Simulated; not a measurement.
# Cs2Hg2, r2SCAN: a self-consistent calculation at fixed positions

Program: an electronic-structure code (development build), plane waves with its own PAW datasets. The cell is a known structure type with other elements put in, at an estimated volume. It was generated, and needn't be a real material.

## Input

Lengths are in Å, energies in eV and positions fractional. Keys for the starting density, mixing and convergence are left out.

```yaml
crystal:
  lattice:
    - [2.687902, 4.65558, 0.0]
    - [-2.687902, 4.65558, 0.0]
    - [0.0, 0.0, 8.666368]
  atoms:
    - { symbol: Cs, position: [0.3333, 0.3334, 0.382] }
    - { symbol: Cs, position: [0.6666, 0.6667, 0.882] }
    - { symbol: Hg, position: [0.3333, 0.3334, 0.0] }
    - { symbol: Hg, position: [0.6666, 0.6667, 0.5] }
kpoints:
  mp_grid: { grid: [4, 4, 2], shift: [0.0, 0.0, 0.5] }
magnetization:
  spin_polarized: false
scf:
  occupations: { method: fermi_dirac }
  lower_state_search: "off"
hamiltonian:
  pseudopotentials: { kind: paw }
  xc: r2scan
basis:
  ecutwfc: 500
```

## Result

- Free energy: -39026.5581 eV per cell, -9756.6395 eV per atom (its zero depends on the PAW datasets)
- Energy extrapolated to zero smearing: -39026.4482 eV per cell
- Valence electrons: 58
- k-points at the start of the run: 7
- Spin: not polarised

Electrons near each atom are the smooth valence density's integral over a sphere (radii in Å: Cs 1.40, Hg 1.40). The spheres may overlap, only waves up to 11 Å⁻¹ are summed, and the values aren't ionic charges.

| Atom | Electrons |
|---|---|
| Cs 1 | 6.71 |
| Cs 2 | 6.71 |
| Hg 3 | 18.61 |
| Hg 4 | 18.61 |

Long-wave Fourier components of the smooth valence density, as its integral over the cell times exp(-iG·r), in electrons:

| h k l | d, Å | Re | Im |
|---|---|---|---|
| 0 1 0 | 4.656 | -21.6 | 0.01 |
| 1 0 0 | 4.656 | -21.6 | -0.01 |
| 1 1 0 | 4.656 | -21.6 | 0.00 |
| 0 0 2 | 4.333 | 32.5 | 10.0 |
| 0 1 1 | 4.101 | -5.58 | -20.6 |
| 0 1 -1 | 4.101 | 5.57 | -20.6 |
| 1 0 1 | 4.101 | -5.57 | -20.6 |
| 1 0 -1 | 4.101 | 5.58 | -20.6 |
| 1 1 1 | 4.101 | 5.57 | 20.6 |
| 1 1 -1 | 4.101 | -5.57 | 20.6 |
| 0 1 2 | 3.172 | -13.4 | -3.36 |
| 0 1 -2 | 3.172 | -13.4 | 3.37 |
| 1 0 2 | 3.172 | -13.4 | -3.37 |
| 1 0 -2 | 3.172 | -13.4 | 3.36 |

This state isn't known to be the ground state.
